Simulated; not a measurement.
# Yb2Si2O7, r2SCAN: a self-consistent calculation at fixed positions

Program: an electronic-structure code (development build), plane waves with its own PAW datasets. The cell is strained, with displaced atoms. It was generated, and needn't be a real material.

## Input

Lengths are in Å, energies in eV and positions fractional. Keys for the starting density, mixing and convergence are left out.

```yaml
crystal:
  lattice:
    - [3.435836, 4.527328, -0.080545]
    - [3.327759, -4.444496, -0.105629]
    - [1.107719, -0.000971, -4.571365]
  atoms:
    - { symbol: Yb, position: [0.315227, 0.69343, 0.991186] }
    - { symbol: Yb, position: [0.694474, 0.30424, 0.015228] }
    - { symbol: Si, position: [0.206045, 0.210966, 0.576281] }
    - { symbol: Si, position: [0.779747, 0.782602, 0.424565] }
    - { symbol: O, position: [0.99599, 0.994139, 0.495973] }
    - { symbol: O, position: [0.385806, 0.38148, 0.276721] }
    - { symbol: O, position: [0.612449, 0.626395, 0.718543] }
    - { symbol: O, position: [0.383745, 0.075323, 0.784266] }
    - { symbol: O, position: [0.913212, 0.615449, 0.232707] }
    - { symbol: O, position: [0.594087, 0.898305, 0.223812] }
    - { symbol: O, position: [0.084628, 0.39572, 0.769494] }
kpoints:
  mp_grid: { grid: [4, 4, 4], shift: [0.5, 0.0, 0.5] }
magnetization:
  spin_polarized: false
scf:
  occupations: { method: fermi_dirac }
  lower_state_search: standard
hamiltonian:
  pseudopotentials: { kind: paw }
  xc: r2scan
basis:
  ecutwfc: 500
```

## Result

- Free energy: -32885.9967 eV per cell, -2989.6361 eV per atom (its zero depends on the PAW datasets)
- Energy extrapolated to zero smearing: -32885.7434 eV per cell
- Valence electrons: 98
- k-points at the start of the run: 32
- Spin: not polarised

Electrons near each atom are the smooth valence density's integral over a sphere (radii in Å: Yb 1.40, Si 1.40, O 0.95). The spheres may overlap, only waves up to 11 Å⁻¹ are summed, and the values aren't ionic charges.

| Atom | Electrons |
|---|---|
| Yb 1 | 22.24 |
| Yb 2 | 22.09 |
| Si 3 | 6.92 |
| Si 4 | 7.66 |
| O 5 | 6.08 |
| O 6 | 5.96 |
| O 7 | 6.01 |
| O 8 | 5.82 |
| O 9 | 5.86 |
| O 10 | 5.85 |
| O 11 | 5.84 |

Long-wave Fourier components of the smooth valence density, as its integral over the cell times exp(-iG·r), in electrons:

| h k l | d, Å | Re | Im |
|---|---|---|---|
| 1 0 0 | 5.342 | -16.3 | 0.05 |
| 0 1 0 | 5.216 | -14.6 | 1.46 |
| 0 0 1 | 4.539 | 31.6 | -1.02 |
| 1 -1 0 | 4.485 | -16.4 | 1.34 |
| 1 0 1 | 3.886 | -9.70 | 0.42 |
| 0 1 1 | 3.856 | -12.6 | 0.08 |
| 1 1 0 | 3.264 | 18.7 | -1.83 |
| 1 -1 -1 | 3.201 | -32.1 | 0.81 |
| 1 -1 1 | 3.180 | -36.8 | 0.71 |
| 1 0 -1 | 3.147 | -24.2 | -0.70 |
| 0 1 -1 | 3.111 | -17.3 | -0.83 |
| 1 1 1 | 3.057 | 38.7 | -1.84 |
| 2 -1 0 | 2.744 | 24.4 | -2.12 |
| 1 -2 0 | 2.693 | 24.4 | -2.14 |

This state isn't known to be the ground state.
